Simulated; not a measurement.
# Ba3W2O8, a composed functional: a self-consistent calculation at fixed positions

Program: an electronic-structure code (development build), plane waves with its own PAW datasets. The cell is a known structure type with other elements put in, at an estimated volume. It was generated, and needn't be a real material.

## Input

Lengths are in Å, energies in eV and positions fractional. Keys for the starting density, mixing and convergence are left out.

```yaml
crystal:
  lattice:
    - [2.151535, -2.295966, -4.934477]
    - [0.0, 3.146511, -4.934477]
    - [5.807823, 2.295966, 4.934477]
  atoms:
    - { symbol: Ba, position: [0.0, 0.0, 0.0] }
    - { symbol: Ba, position: [0.20525, 0.20525, 0.61575] }
    - { symbol: Ba, position: [0.79475, 0.79475, 0.38425] }
    - { symbol: W, position: [0.40758, 0.40758, 0.22274] }
    - { symbol: W, position: [0.59242, 0.59242, 0.77726] }
    - { symbol: O, position: [0.3278, 0.3278, 0.9834] }
    - { symbol: O, position: [0.6722, 0.6722, 0.0166] }
    - { symbol: O, position: [0.2735, 0.2735, 0.3036] }
    - { symbol: O, position: [0.7566, 0.2735, 0.3036] }
    - { symbol: O, position: [0.2735, 0.7566, 0.3036] }
    - { symbol: O, position: [0.7265, 0.7265, 0.6964] }
    - { symbol: O, position: [0.7265, 0.2434, 0.6964] }
    - { symbol: O, position: [0.2434, 0.7265, 0.6964] }
kpoints:
  mp_grid: { grid: [4, 4, 3], shift: [0.5, 0.5, 0.0] }
magnetization:
  spin_polarized: false
scf:
  occupations: { method: fermi_dirac }
  lower_state_search: "off"
hamiltonian:
  pseudopotentials: { kind: paw }
  xc: { exchange: r2scan, correlation: pbe }
total_charge: -1
basis:
  ecutwfc: 500
```

## Result

- Free energy: -43229.0713 eV per cell, -3325.3132 eV per atom (its zero depends on the PAW datasets)
- Energy extrapolated to zero smearing: -43228.9097 eV per cell
- Valence electrons: 107
- k-points at the start of the run: 16
- Spin: not polarised

Electrons near each atom are the smooth valence density's integral over a sphere (radii in Å: Ba 1.40, W 1.40, O 0.95). The spheres may overlap, only waves up to 11 Å⁻¹ are summed, and the values aren't ionic charges.

| Atom | Electrons |
|---|---|
| Ba 1 | 7.38 |
| Ba 2 | 7.46 |
| Ba 3 | 7.46 |
| W 4 | 14.96 |
| W 5 | 14.96 |
| O 6 | 5.88 |
| O 7 | 5.88 |
| O 8 | 5.90 |
| O 9 | 5.90 |
| O 10 | 5.90 |
| O 11 | 5.90 |
| O 12 | 5.90 |
| O 13 | 5.90 |

Long-wave Fourier components of the smooth valence density, as its integral over the cell times exp(-iG·r), in electrons:

| h k l | d, Å | Re | Im |
|---|---|---|---|
| 0 0 1 | 7.207 | 0.14 | 0.00 |
| 1 1 -1 | 4.934 | -15.6 | 0.00 |
| 0 1 0 | 4.934 | -15.6 | 0.00 |
| 1 0 0 | 4.934 | -15.6 | 0.00 |
| 1 0 -1 | 4.589 | 8.67 | 0.00 |
| 1 1 0 | 4.589 | 8.67 | 0.00 |
| 0 1 -1 | 4.589 | 8.67 | 0.00 |
| 1 1 -2 | 3.697 | -15.5 | 0.00 |
| 0 1 1 | 3.697 | -15.6 | 0.00 |
| 1 0 1 | 3.697 | -15.6 | 0.00 |
| 0 0 2 | 3.603 | -24.4 | 0.00 |
| 1 1 1 | 3.289 | 17.2 | 0.00 |
| 0 1 -2 | 3.289 | 17.2 | 0.00 |
| 1 0 -2 | 3.289 | 17.2 | 0.00 |

This state isn't known to be the ground state.
